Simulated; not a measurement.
# CdNGeBr2, r2SCAN: a self-consistent calculation at fixed positions

Program: an electronic-structure code (development build), plane waves with its own PAW datasets. The cell is a crystal's, with a point defect. It was generated, and needn't be a real material.

## Input

Lengths are in Å, energies in eV and positions fractional. Keys for the starting density, mixing and convergence are left out.

```yaml
crystal:
  lattice:
    - [4.220775, 4.292882, -0.046506]
    - [4.36872, -4.440827, 0.027085]
    - [0.009381, 0.035548, -4.144257]
  atoms:
    - { symbol: Cd, position: [0.99516, 0.998803, 0.019195] }
    - { symbol: "N", position: [0.258209, 0.73432, 0.97649] }
    - { symbol: Ge, position: [0.745349, 0.255143, 0.998625] }
    - { symbol: Br, position: [0.245113, 0.226363, 0.488585] }
    - { symbol: Br, position: [0.771325, 0.769994, 0.533719] }
kpoints:
  mp_grid: { grid: [3, 3, 4], shift: [0.5, 0.5, 0.5] }
magnetization:
  spin_polarized: false
scf:
  occupations: { method: fermi_dirac }
  lower_state_search: "off"
hamiltonian:
  pseudopotentials: { kind: paw }
  xc: r2scan
basis:
  ecutwfc: 500
```

## Result

- Free energy: -18533.8039 eV per cell, -3706.7608 eV per atom (its zero depends on the PAW datasets)
- Energy extrapolated to zero smearing: -18533.6479 eV per cell
- Valence electrons: 53
- k-points at the start of the run: 18
- Spin: not polarised

Electrons near each atom are the smooth valence density's integral over a sphere (radii in Å: Cd 1.40, N 1.02, Ge 1.40, Br 1.40). The spheres may overlap, only waves up to 11 Å⁻¹ are summed, and the values aren't ionic charges.

| Atom | Electrons |
|---|---|
| Cd 1 | 18.88 |
| N 2 | 4.18 |
| Ge 3 | 12.53 |
| Br 4 | 5.96 |
| Br 5 | 5.97 |

Long-wave Fourier components of the smooth valence density, as its integral over the cell times exp(-iG·r), in electrons:

| h k l | d, Å | Re | Im |
|---|---|---|---|
| 0 1 0 | 6.229 | 18.5 | -7.59 |
| 1 0 0 | 6.019 | 18.0 | 8.13 |
| 1 -1 0 | 4.364 | 10.2 | -0.12 |
| 1 1 0 | 4.293 | 22.5 | 1.13 |
| 0 0 1 | 4.144 | 22.1 | -0.59 |
| 0 1 -1 | 3.464 | 14.3 | -4.77 |
| 1 0 1 | 3.438 | 12.9 | 5.52 |
| 0 1 1 | 3.436 | 11.3 | -8.31 |
| 1 0 -1 | 3.389 | 13.8 | 8.89 |
| 0 2 0 | 3.114 | -4.91 | -0.06 |
| 1 -1 1 | 3.031 | -4.95 | -1.10 |
| 2 0 0 | 3.010 | -4.83 | 1.29 |
| 1 1 1 | 2.989 | 31.5 | -1.00 |
| 1 -1 -1 | 2.980 | -4.74 | 2.42 |

This state isn't known to be the ground state.
